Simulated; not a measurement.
# IMnBi2N4, r2SCAN +U: a self-consistent calculation at fixed positions

Program: an electronic-structure code (development build), plane waves with its own PAW datasets. The cell is a known structure type with other elements put in, then strained and with its atoms displaced. It was generated, and needn't be a real material.

## Input

Lengths are in Å, energies in eV and positions fractional. Keys for the starting density, mixing and convergence are left out.

```yaml
crystal:
  lattice:
    - [3.796917, -0.003287, 0.003364]
    - [-0.003287, 3.808653, -0.006982]
    - [0.008288, -0.017203, 9.359488]
  atoms:
    - { symbol: I, position: [0.995969, 0.002392, 0.497349] }
    - { symbol: Mn, position: [0.987351, 0.002104, 0.004043] }
    - { symbol: Bi, position: [0.507453, 0.5221, 0.752452] }
    - { symbol: Bi, position: [0.50947, 0.474887, 0.260925] }
    - { symbol: "N", position: [0.504512, 0.972786, 0.853139] }
    - { symbol: "N", position: [0.96623, 0.506456, 0.852635] }
    - { symbol: "N", position: [0.472321, 0.008218, 0.138868] }
    - { symbol: "N", position: [0.017095, 0.495838, 0.126658] }
kpoints:
  mp_grid: { grid: [5, 5, 2], shift: [0.5, 0.5, 0.5] }
magnetization:
  spin_polarized: false
scf:
  occupations: { method: fermi_dirac }
  lower_state_search: "off"
hamiltonian:
  pseudopotentials: { kind: paw }
  xc: r2scan
  hubbard:
    projectors: all-electron-ortho-atomic
    sites: [{ species: Mn, l: d, u_eff: 4.62 }]
basis:
  ecutwfc: 500
```

## Result

- Free energy: -37780.3417 eV per cell, -4722.5427 eV per atom (its zero depends on the PAW datasets)
- Energy extrapolated to zero smearing: -37780.2604 eV per cell
- Valence electrons: 82
- k-points at the start of the run: 25
- Spin: not polarised

Electrons near each atom are the smooth valence density's integral over a sphere (radii in Å: I 1.40, Mn 1.40, Bi 1.40, N 1.02). The spheres may overlap, only waves up to 11 Å⁻¹ are summed, and the values aren't ionic charges.

| Atom | Electrons |
|---|---|
| I 1 | 15.12 |
| Mn 2 | 14.12 |
| Bi 3 | 13.25 |
| Bi 4 | 12.89 |
| N 5 | 4.81 |
| N 6 | 4.80 |
| N 7 | 4.70 |
| N 8 | 4.66 |

Eigenvalues of the Hubbard occupation matrices (for one spin):

- Mn 2 3d: 0.19 0.22 0.27 0.98 0.99

Long-wave Fourier components of the smooth valence density, as its integral over the cell times exp(-iG·r), in electrons:

| h k l | d, Å | Re | Im |
|---|---|---|---|
| 0 0 1 | 9.359 | 9.88 | -0.04 |
| 0 0 2 | 4.680 | 0.81 | 1.39 |
| 0 1 0 | 3.809 | 4.52 | 0.00 |
| 1 0 0 | 3.797 | 4.28 | 2.07 |
| 0 1 -1 | 3.532 | 3.56 | 1.20 |
| 0 1 1 | 3.523 | -3.42 | -0.32 |
| 1 0 1 | 3.521 | -0.91 | 0.02 |
| 1 0 -1 | 3.516 | 1.78 | 0.80 |
| 0 0 3 | 3.120 | -10.7 | -3.15 |
| 0 1 -2 | 2.959 | 35.7 | 1.14 |
| 1 0 2 | 2.951 | 34.1 | -1.48 |
| 0 1 2 | 2.949 | 33.9 | -1.75 |
| 1 0 -2 | 2.946 | 37.6 | 1.78 |
| 1 -1 0 | 2.691 | 20.3 | -0.04 |

This state isn't known to be the ground state.
